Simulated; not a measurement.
# N8Si6, PBE: a self-consistent calculation at fixed positions

Program: an electronic-structure code (development build), plane waves with its own PAW datasets. The cell is strained, with displaced atoms. It was generated, and needn't be a real material.

## Input

Lengths are in Å, energies in eV and positions fractional. Keys for the starting density, mixing and convergence are left out.

```yaml
crystal:
  lattice:
    - [7.543454, 0.227739, -0.130286]
    - [-3.5745, 6.242143, -0.048092]
    - [-0.049831, -0.050009, 2.821806]
  atoms:
    - { symbol: "N", position: [0.344482, 0.678427, 0.197694] }
    - { symbol: "N", position: [0.663615, 0.339322, 0.760642] }
    - { symbol: "N", position: [0.347322, 0.050387, 0.217412] }
    - { symbol: "N", position: [0.283411, 0.299656, 0.741249] }
    - { symbol: "N", position: [0.99828, 0.319808, 0.240821] }
    - { symbol: "N", position: [0.654195, 0.947366, 0.717914] }
    - { symbol: "N", position: [0.678693, 0.640416, 0.236555] }
    - { symbol: "N", position: [0.029451, 0.710137, 0.760204] }
    - { symbol: Si, position: [0.192555, 0.769834, 0.242298] }
    - { symbol: Si, position: [0.421786, 0.176021, 0.733145] }
    - { symbol: Si, position: [0.248046, 0.416427, 0.232987] }
    - { symbol: Si, position: [0.786942, 0.237928, 0.774901] }
    - { symbol: Si, position: [0.56591, 0.803714, 0.286803] }
    - { symbol: Si, position: [0.758001, 0.575953, 0.753185] }
kpoints:
  mp_grid: { grid: [3, 3, 6], shift: [0.0, 0.5, 0.5] }
magnetization:
  spin_polarized: false
scf:
  occupations: { method: fermi_dirac }
  lower_state_search: "off"
hamiltonian:
  pseudopotentials: { kind: paw }
  xc: pbe
basis:
  ecutwfc: 420
```

## Result

- Free energy: -6891.4859 eV per cell, -492.2490 eV per atom (its zero depends on the PAW datasets)
- Energy extrapolated to zero smearing: -6891.4859 eV per cell
- Valence electrons: 64
- k-points at the start of the run: 27
- Spin: not polarised

Electrons near each atom are the smooth valence density's integral over a sphere (radii in Å: N 1.02, Si 1.40). The spheres may overlap, only waves up to 11 Å⁻¹ are summed, and the values aren't ionic charges.

| Atom | Electrons |
|---|---|
| N 1 | 5.77 |
| N 2 | 5.92 |
| N 3 | 5.51 |
| N 4 | 5.42 |
| N 5 | 5.09 |
| N 6 | 5.40 |
| N 7 | 5.45 |
| N 8 | 5.23 |
| Si 9 | 5.87 |
| Si 10 | 6.96 |
| Si 11 | 6.12 |
| Si 12 | 5.74 |
| Si 13 | 7.10 |
| Si 14 | 6.68 |

Long-wave Fourier components of the smooth valence density, as its integral over the cell times exp(-iG·r), in electrons:

| h k l | d, Å | Re | Im |
|---|---|---|---|
| 1 0 0 | 6.654 | -7.34 | -1.15 |
| 0 1 0 | 6.344 | -5.35 | -0.28 |
| 1 -1 0 | 6.311 | -4.13 | -1.28 |
| 1 1 0 | 3.786 | -6.56 | -2.18 |
| 2 -1 0 | 3.765 | -3.07 | -0.07 |
| 1 -2 0 | 3.596 | -2.98 | 1.22 |
| 2 0 0 | 3.327 | -7.19 | -2.58 |
| 0 2 0 | 3.172 | -9.80 | 0.17 |
| 2 -2 0 | 3.155 | -9.94 | -0.68 |
| 0 0 1 | 2.819 | 1.86 | 0.22 |
| 1 0 -1 | 2.641 | 5.76 | -2.17 |
| 0 1 -1 | 2.610 | -5.96 | -0.58 |
| 1 -1 -1 | 2.585 | -6.70 | -0.85 |
| 1 -1 1 | 2.564 | 5.03 | -0.56 |

This state isn't known to be the ground state.
